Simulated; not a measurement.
# B2Pr2Pd6, r2SCAN: a self-consistent calculation at fixed positions

Program: an electronic-structure code (development build), plane waves with its own PAW datasets. The cell is strained, with displaced atoms. It was generated, and needn't be a real material.

## Input

Lengths are in Å, energies in eV and positions fractional. Keys for the starting density, mixing and convergence are left out.

```yaml
crystal:
  lattice:
    - [8.581173, 0.032678, 0.153885]
    - [0.016339, 4.26869, 0.099809]
    - [0.076942, 0.099809, 4.351544]
  atoms:
    - { symbol: B, position: [0.253678, 0.509854, 0.495825], spin: 0.0 }
    - { symbol: B, position: [0.747895, 0.484187, 0.506813], spin: 0.0 }
    - { symbol: Pr, position: [0.991434, 0.017815, 0.985493], spin: 2.0 }
    - { symbol: Pr, position: [0.508812, 0.007433, 0.993833], spin: 2.0 }
    - { symbol: Pd, position: [0.01049, 0.53124, 0.50734], spin: 1.0 }
    - { symbol: Pd, position: [0.496584, 0.512481, 0.533744], spin: 1.0 }
    - { symbol: Pd, position: [0.269074, 0.979084, 0.503415], spin: 1.0 }
    - { symbol: Pd, position: [0.760566, 0.017428, 0.503898], spin: 1.0 }
    - { symbol: Pd, position: [0.257074, 0.504145, 0.026492], spin: 1.0 }
    - { symbol: Pd, position: [0.744136, 0.510847, 0.001148], spin: 1.0 }
kpoints:
  mp_grid: { grid: [2, 4, 4], shift: [0.5, 0.0, 0.0] }
magnetization:
  spin_polarized: true
scf:
  occupations: { method: gaussian, width: 0.0122 }
hamiltonian:
  pseudopotentials: { kind: paw }
  xc: r2scan
basis:
  ecutwfc: 500
```

## Result

- Free energy: -56130.0517 eV per cell, -5613.0052 eV per atom (its zero depends on the PAW datasets)
- Energy extrapolated to zero smearing: -56130.0514 eV per cell
- Valence electrons: 140
- k-points at the start of the run: 16
- Spin: collinear
- Total spin moment of the cell: about 4.4 μB

Electrons near each atom are the smooth valence density's integral over a sphere (radii in Å: B 1.15, Pr 1.40, Pd 1.40). The spheres may overlap, only waves up to 11 Å⁻¹ are summed, and the values aren't ionic charges. The spin moments are the program's own, from other spheres that don't overlap.

| Atom | Electrons | Spin moment, μB |
|---|---|---|
| B 1 | 3.23 | 0.01 |
| B 2 | 3.07 | 0.00 |
| Pr 3 | 10.47 | 2.15 |
| Pr 4 | 10.51 | 2.10 |
| Pd 5 | 17.52 | -0.01 |
| Pd 6 | 17.60 | -0.01 |
| Pd 7 | 17.57 | -0.02 |
| Pd 8 | 17.61 | -0.01 |
| Pd 9 | 17.52 | -0.03 |
| Pd 10 | 17.55 | -0.03 |

Long-wave Fourier components of the smooth valence density, as its integral over the cell times exp(-iG·r), in electrons:

| h k l | d, Å | Re | Im |
|---|---|---|---|
| 1 0 0 | 8.577 | -2.42 | -0.14 |
| 0 0 1 | 4.346 | -16.3 | 3.01 |
| 2 0 0 | 4.288 | -15.9 | 4.30 |
| 0 1 0 | 4.265 | -16.2 | 4.22 |
| 1 0 1 | 3.933 | -2.98 | 0.38 |
| 1 1 0 | 3.829 | 3.96 | 2.87 |
| 1 0 -1 | 3.823 | 1.67 | 3.92 |
| 1 -1 0 | 3.809 | -2.61 | 1.39 |
| 0 1 1 | 3.117 | -9.84 | -2.95 |
| 2 0 1 | 3.108 | -9.32 | 2.14 |
| 2 1 0 | 3.034 | -8.55 | 6.21 |
| 2 -1 0 | 3.014 | -8.83 | 4.09 |
| 2 0 -1 | 3.000 | -9.40 | -8.38 |
| 0 1 -1 | 2.976 | -9.58 | -3.43 |

This state isn't known to be the ground state. An open f shell has many self-consistent states, and a run often ends in a higher one.
